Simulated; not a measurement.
# Ba2Zn2S2O2, PBE: a self-consistent calculation at fixed positions

Program: an electronic-structure code (development build), plane waves with its own PAW datasets. The cell is strained, with displaced atoms. It was generated, and needn't be a real material.

## Input

Lengths are in Å, energies in eV and positions fractional. Keys for the starting density, mixing and convergence are left out.

```yaml
crystal:
  lattice:
    - [3.894563, 0.036269, -0.047265]
    - [1.888446, -6.260531, 0.116788]
    - [0.072981, 0.133657, -6.00154]
  atoms:
    - { symbol: Ba, position: [0.407533, 0.215538, 0.762271] }
    - { symbol: Ba, position: [0.60191, 0.787532, 0.261545] }
    - { symbol: Zn, position: [0.105173, 0.813984, 0.754322] }
    - { symbol: Zn, position: [0.881781, 0.206245, 0.247214] }
    - { symbol: S, position: [0.690779, 0.603002, 0.750174] }
    - { symbol: S, position: [0.310074, 0.394697, 0.253757] }
    - { symbol: O, position: [0.003232, 0.986672, 0.006668] }
    - { symbol: O, position: [0.982273, 0.995899, 0.507301] }
kpoints:
  mp_grid: { grid: [5, 3, 3], shift: [0.5, 0.5, 0.0] }
magnetization:
  spin_polarized: false
scf:
  occupations: { method: fermi_dirac, width: 0.0591 }
  lower_state_search: "off"
hamiltonian:
  pseudopotentials: { kind: paw }
  xc: pbe
basis:
  ecutwfc: 420
```

## Result

- Free energy: -21485.0735 eV per cell, -2685.6342 eV per atom (its zero depends on the PAW datasets)
- Energy extrapolated to zero smearing: -21485.0735 eV per cell
- Valence electrons: 68
- k-points at the start of the run: 23
- Spin: not polarised

Electrons near each atom are the smooth valence density's integral over a sphere (radii in Å: Ba 1.40, Zn 1.40, S 1.32, O 0.95). The spheres may overlap, only waves up to 11 Å⁻¹ are summed, and the values aren't ionic charges.

| Atom | Electrons |
|---|---|
| Ba 1 | 7.42 |
| Ba 2 | 7.42 |
| Zn 3 | 12.06 |
| Zn 4 | 11.72 |
| S 5 | 5.44 |
| S 6 | 5.48 |
| O 7 | 5.72 |
| O 8 | 5.67 |

Long-wave Fourier components of the smooth valence density, as the integral over the cell of the density times exp(-iG·r), in electrons:

| h k l | d, Å | Re | Im |
|---|---|---|---|
| 0 1 0 | 6.273 | 13.9 | 0.12 |
| 0 0 1 | 5.996 | 0.39 | 0.04 |
| 0 1 -1 | 4.434 | 12.7 | -1.43 |
| 0 1 1 | 4.242 | -12.3 | 0.66 |
| 1 0 0 | 3.737 | 13.7 | 1.30 |
| 1 1 0 | 3.700 | 17.0 | 0.92 |
| 1 0 1 | 3.224 | 10.3 | -0.57 |
| 1 1 1 | 3.162 | -7.73 | 0.44 |
| 0 2 0 | 3.137 | -9.23 | 2.87 |
| 1 1 -1 | 3.135 | 8.47 | -0.44 |
| 1 0 -1 | 3.122 | -9.58 | -1.28 |
| 0 0 2 | 2.998 | -19.7 | 0.49 |
| 1 -1 0 | 2.875 | 9.70 | -0.79 |
| 0 2 -1 | 2.831 | 2.30 | -1.03 |

This state isn't known to be the ground state.
